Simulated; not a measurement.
# Pb2Pd6, a composed functional: a self-consistent calculation at fixed positions

Program: an electronic-structure code (development build), plane waves with its own PAW datasets. The cell is strained, with displaced atoms. It was generated, and needn't be a real material.

## Input

Lengths are in Å, energies in eV and positions fractional. Keys for the starting density, mixing and convergence are left out.

```yaml
crystal:
  lattice:
    - [4.018069, 0.00069, -4.01915]
    - [0.012984, 4.015238, 0.012294]
    - [3.996072, 0.025278, 3.997153]
  atoms:
    - { symbol: Pb, position: [0.011723, 0.052416, 0.042919] }
    - { symbol: Pb, position: [0.486426, 0.969117, 0.484233] }
    - { symbol: Pd, position: [0.249116, 0.468094, 0.759332] }
    - { symbol: Pd, position: [0.735699, 0.449535, 0.230259] }
    - { symbol: Pd, position: [0.002227, 0.996518, 0.483988] }
    - { symbol: Pd, position: [0.532642, 0.899079, 0.99367] }
    - { symbol: Pd, position: [0.246965, 0.536976, 0.248351] }
    - { symbol: Pd, position: [0.779972, 0.523154, 0.719067] }
kpoints:
  mp_grid: { grid: [3, 5, 3], shift: [0.0, 0.0, 0.0] }
magnetization:
  spin_polarized: false
scf:
  occupations: { method: tetrahedron }
  lower_state_search: "off"
hamiltonian:
  pseudopotentials: { kind: paw }
  xc: { exchange: r2scan, correlation: pbesol }
basis:
  ecutwfc: 500
```

## Result

- Free energy: -65836.1203 eV per cell, -8229.5150 eV per atom (its zero depends on the PAW datasets)
- Valence electrons: 136
- k-points at the start of the run: 23
- Spin: not polarised

Electrons near each atom are the smooth valence density's integral over a sphere (radii in Å: Pb 1.40, Pd 1.40). The spheres may overlap, only waves up to 11 Å⁻¹ are summed, and the values aren't ionic charges.

| Atom | Electrons |
|---|---|
| Pb 1 | 12.36 |
| Pb 2 | 12.23 |
| Pd 3 | 17.42 |
| Pd 4 | 17.60 |
| Pd 5 | 17.56 |
| Pd 6 | 17.53 |
| Pd 7 | 17.61 |
| Pd 8 | 17.43 |

Long-wave Fourier components of the smooth valence density, as the integral over the cell of the density times exp(-iG·r), in electrons:

| h k l | d, Å | Re | Im |
|---|---|---|---|
| 1 0 0 | 5.683 | 2.28 | 0.86 |
| 0 0 1 | 5.652 | -0.29 | -5.31 |
| 0 1 0 | 4.015 | -10.9 | 5.44 |
| 1 0 -1 | 4.008 | -9.65 | 1.23 |
| 1 0 1 | 4.007 | -9.80 | 1.34 |
| 0 1 1 | 3.287 | -3.92 | -2.07 |
| 1 1 0 | 3.280 | 1.75 | -9.38 |
| 1 -1 0 | 3.279 | -0.13 | 11.5 |
| 0 1 -1 | 3.260 | -1.72 | 6.19 |
| 1 1 1 | 2.845 | -7.69 | -19.2 |
| 1 -1 -1 | 2.845 | -5.36 | 6.79 |
| 2 0 0 | 2.842 | -8.39 | -3.08 |
| 1 1 -1 | 2.828 | -6.56 | 11.3 |
| 1 -1 1 | 2.827 | -4.91 | 15.6 |

This state isn't known to be the ground state.
